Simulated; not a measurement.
# Ge2Mn6C2, PBE with spin-orbit coupling: a self-consistent calculation at fixed positions

Program: an electronic-structure code (development build), plane waves with its own PAW datasets. The cell matches entry 1534293 of the Crystallography Open Database, at 1.042 times its volume per atom.

## Input

Lengths are in Å, energies in eV and positions fractional. Keys for the starting density, mixing and convergence are left out.

```yaml
crystal:
  lattice:
    - [0.0, 5.453361, 0.0]
    - [5.453361, 0.0, 0.0]
    - [2.726681, 2.726681, -4.089007]
  atoms:
    - { symbol: Ge, position: [0.75, 0.25, 0.5] }
    - { symbol: Ge, position: [0.25, 0.75, 0.5] }
    - { symbol: Mn, position: [0.7, 0.2, 0.0] }
    - { symbol: Mn, position: [0.2, 0.3, 0.0] }
    - { symbol: Mn, position: [0.3, 0.8, 0.0] }
    - { symbol: Mn, position: [0.8, 0.7, 0.0] }
    - { symbol: C, position: [0.0, 0.0, 0.0] }
    - { symbol: C, position: [0.5, 0.5, 0.0] }
    - { symbol: Mn, position: [0.25, 0.25, 0.5] }
    - { symbol: Mn, position: [0.75, 0.75, 0.5] }
kpoints:
  mp_grid: { grid: [4, 4, 5], shift: [0.0, 0.0, 0.0] }
magnetization:
  noncollinear: true
  spin_orbit: true
scf:
  occupations: { method: fermi_dirac }
hamiltonian:
  pseudopotentials: { kind: paw_fr }
  xc: pbe
basis:
  ecutwfc: 420
```

## Result

- Free energy: -32485.3453 eV per cell, -3248.5345 eV per atom (its zero depends on the PAW datasets)
- Energy extrapolated to zero smearing: -32485.0439 eV per cell
- Valence electrons: 126
- k-points at the start of the run: 27
- Spin: spinor wavefunctions, with every site's spin moment under 0.01 μB

Electrons near each atom are the smooth valence density's integral over a sphere (radii in Å: Ge 1.40, Mn 1.40, C 1.06). The spheres may overlap, only waves up to 11 Å⁻¹ are summed, and the values aren't ionic charges.

| Atom | Electrons |
|---|---|
| Ge 1 | 13.05 |
| Ge 2 | 13.05 |
| Mn 3 | 15.00 |
| Mn 4 | 15.00 |
| Mn 5 | 15.00 |
| Mn 6 | 15.00 |
| C 7 | 4.12 |
| C 8 | 4.12 |
| Mn 9 | 14.74 |
| Mn 10 | 14.74 |

Long-wave Fourier components of the smooth valence density, as its integral over the cell times exp(-iG·r), in electrons:

| h k l | d, Å | Re | Im |
|---|---|---|---|
| 0 0 1 | 4.089 | 7.88 | 0.00 |
| 1 1 1 | 3.856 | 3.06 | 0.00 |
| 1 -1 0 | 3.856 | 3.06 | 0.00 |
| 1 1 0 | 2.805 | -0.86 | 0.00 |
| 1 1 2 | 2.805 | -0.86 | 0.00 |
| 1 -1 1 | 2.805 | -0.86 | 0.00 |
| 1 -1 -1 | 2.805 | -0.86 | 0.00 |
| 0 2 1 | 2.727 | 10.3 | 0.00 |
| 2 0 1 | 2.727 | 10.3 | 0.00 |
| 1 2 1 | 2.337 | 19.4 | 0.00 |
| 2 1 1 | 2.337 | -19.4 | 0.00 |
| 1 2 2 | 2.337 | 19.4 | 0.00 |
| 1 -2 0 | 2.337 | -19.4 | 0.00 |
| 1 -2 -1 | 2.337 | -19.4 | 0.00 |

A later search on this cell and these settings reached a state 151 meV per atom lower, so the state above isn't the ground state.
